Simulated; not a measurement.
# Br8Pd2Li2, a composed functional: a self-consistent calculation at fixed positions

Program: an electronic-structure code (development build), plane waves with its own PAW datasets. The cell is a known structure type with other elements put in, then strained and with its atoms displaced. It was generated, and needn't be a real material.

## Input

Lengths are in Å, energies in eV and positions fractional. Keys for the starting density, mixing and convergence are left out.

```yaml
crystal:
  lattice:
    - [10.571083, -0.11913, 5.604555]
    - [-0.046664, 4.062944, 0.002544]
    - [-3.484632, 0.043447, 5.692787]
  atoms:
    - { symbol: Br, position: [0.13515, 0.949559, 0.278133] }
    - { symbol: Br, position: [0.381075, 0.458305, 0.200684] }
    - { symbol: Br, position: [0.868217, 0.016126, 0.70921] }
    - { symbol: Br, position: [0.637111, 0.484557, 0.841323] }
    - { symbol: Pd, position: [0.003466, 0.021108, 0.975697] }
    - { symbol: Pd, position: [0.481393, 0.540567, 0.477442] }
    - { symbol: Br, position: [0.151017, 0.340664, 0.866063] }
    - { symbol: Br, position: [0.353431, 0.869815, 0.673435] }
    - { symbol: Br, position: [0.865919, 0.6825, 0.156812] }
    - { symbol: Br, position: [0.619212, 0.150059, 0.34572] }
    - { symbol: Li, position: [0.98503, 0.477268, 0.513605] }
    - { symbol: Li, position: [0.500015, 0.018846, 0.032172] }
kpoints:
  mp_grid: { grid: [2, 5, 3], shift: [0.5, 0.5, 0.5] }
magnetization:
  spin_polarized: false
scf:
  occupations: { method: fermi_dirac, width: 0.0232 }
  lower_state_search: "off"
hamiltonian:
  pseudopotentials: { kind: paw }
  xc: { exchange: r2scan, correlation: pbe }
basis:
  ecutwfc: 500
```

## Result

- Free energy: -36727.1330 eV per cell, -3060.5944 eV per atom (its zero depends on the PAW datasets)
- Energy extrapolated to zero smearing: -36727.1138 eV per cell
- Valence electrons: 98
- k-points at the start of the run: 15
- Spin: not polarised

Electrons near each atom are the smooth valence density's integral over a sphere (radii in Å: Br 1.40, Pd 1.40, Li 1.40). The spheres may overlap, only waves up to 11 Å⁻¹ are summed, and the values aren't ionic charges.

| Atom | Electrons |
|---|---|
| Br 1 | 6.06 |
| Br 2 | 6.34 |
| Br 3 | 6.18 |
| Br 4 | 5.99 |
| Pd 5 | 17.35 |
| Pd 6 | 17.27 |
| Br 7 | 6.13 |
| Br 8 | 6.03 |
| Br 9 | 6.06 |
| Br 10 | 6.05 |
| Li 11 | 2.31 |
| Li 12 | 2.51 |

Long-wave Fourier components of the smooth valence density, as its integral over the cell times exp(-iG·r), in electrons:

| h k l | d, Å | Re | Im |
|---|---|---|---|
| 1 0 0 | 11.941 | -0.81 | -2.88 |
| 0 0 1 | 6.662 | 3.57 | -0.99 |
| 1 0 -1 | 5.976 | 31.4 | -4.45 |
| 2 0 0 | 5.970 | 30.8 | 3.48 |
| 1 0 1 | 5.671 | 27.6 | 7.10 |
| 2 0 -1 | 4.589 | 0.32 | -2.85 |
| 2 0 1 | 4.316 | -1.34 | -8.41 |
| 0 1 0 | 4.062 | 1.70 | 0.45 |
| 3 0 0 | 3.980 | -0.87 | -2.90 |
| 1 -1 0 | 3.868 | 27.2 | 3.14 |
| 1 1 0 | 3.824 | 27.6 | -1.87 |
| 3 0 -1 | 3.513 | 20.6 | -3.49 |
| 0 1 1 | 3.487 | 21.4 | -1.39 |
| 0 1 -1 | 3.450 | 17.6 | -8.82 |

This state isn't known to be the ground state.
